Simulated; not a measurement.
# CrSe2, a composed functional: a self-consistent calculation at fixed positions

Program: an electronic-structure code (development build), plane waves with its own PAW datasets. The cell is a known structure type with other elements put in, then strained and with its atoms displaced. It was generated, and needn't be a real material.

## Input

Lengths are in Å, energies in eV and positions fractional. Keys for the starting density, mixing and convergence are left out.

```yaml
crystal:
  lattice:
    - [3.223659, -0.018532, -0.022502]
    - [-1.627879, 2.814466, 0.025175]
    - [-1.660572, 0.975338, 6.317767]
  atoms:
    - { symbol: Cr, position: [0.00678, 0.00354, 0.999622], spin: 3.0 }
    - { symbol: Se, position: [0.751661, 0.261051, 0.247805] }
    - { symbol: Se, position: [0.246351, 0.746467, 0.7425] }
kpoints:
  mp_grid: { grid: [4, 4, 2], shift: [0, 0, 0] }
magnetization:
  spin_polarized: true
scf:
  occupations: { method: fermi_dirac, width: 0.0107 }
hamiltonian:
  pseudopotentials: { kind: paw }
  xc:
    exchange: pbe
    correlation: pbe
    exx: { coeff: 0.109, omega: 0.294 }
basis:
  ecutwfc: 420
```

## Result

The hybrid ran on the mesh above. Its free energy and density were then corrected to a 7×6×3 mesh, by adding the change that a PBE run showed between the two meshes.

- Free energy: -14317.8017 eV per cell, -4772.6006 eV per atom (its zero depends on the PAW datasets)
- Valence electrons: 46
- k-points at the start of the run: 20
- Spin: collinear
- Total spin moment of the cell: about 2.7 μB

Electrons near each atom are the smooth valence density's integral over a sphere (radii in Å: Cr 1.40, Se 1.40). The spheres may overlap, only waves up to 11 Å⁻¹ are summed, and the values aren't ionic charges. The spin moments are the program's own, from other spheres that don't overlap.

| Atom | Electrons | Spin moment, μB |
|---|---|---|
| Cr 1 | 13.59 | 2.56 |
| Se 2 | 15.13 | -0.10 |
| Se 3 | 15.07 | -0.10 |

Long-wave Fourier components of the smooth valence density, as its integral over the cell times exp(-iG·r), in electrons:

| h k l | d, Å | Re | Im |
|---|---|---|---|
| 0 0 1 | 6.301 | 12.1 | 0.01 |
| 0 0 2 | 3.151 | -12.6 | -1.32 |
| 1 -1 -1 | 2.785 | 9.88 | -0.21 |
| 0 1 0 | 2.771 | 7.94 | -0.18 |
| 1 0 0 | 2.749 | 9.17 | -0.37 |
| 0 1 1 | 2.696 | -11.5 | -0.32 |
| 1 -1 0 | 2.680 | -11.4 | -0.78 |
| 1 0 -1 | 2.673 | -11.5 | 0.10 |
| 1 -1 -2 | 2.433 | 26.6 | -0.78 |
| 0 1 -1 | 2.402 | 26.3 | -1.19 |
| 1 0 1 | 2.390 | 26.2 | 0.35 |
| 0 1 2 | 2.263 | 8.85 | -0.08 |
| 1 0 -2 | 2.248 | 7.70 | -0.37 |
| 1 -1 1 | 2.237 | 7.15 | -0.15 |

This state isn't known to be the ground state.
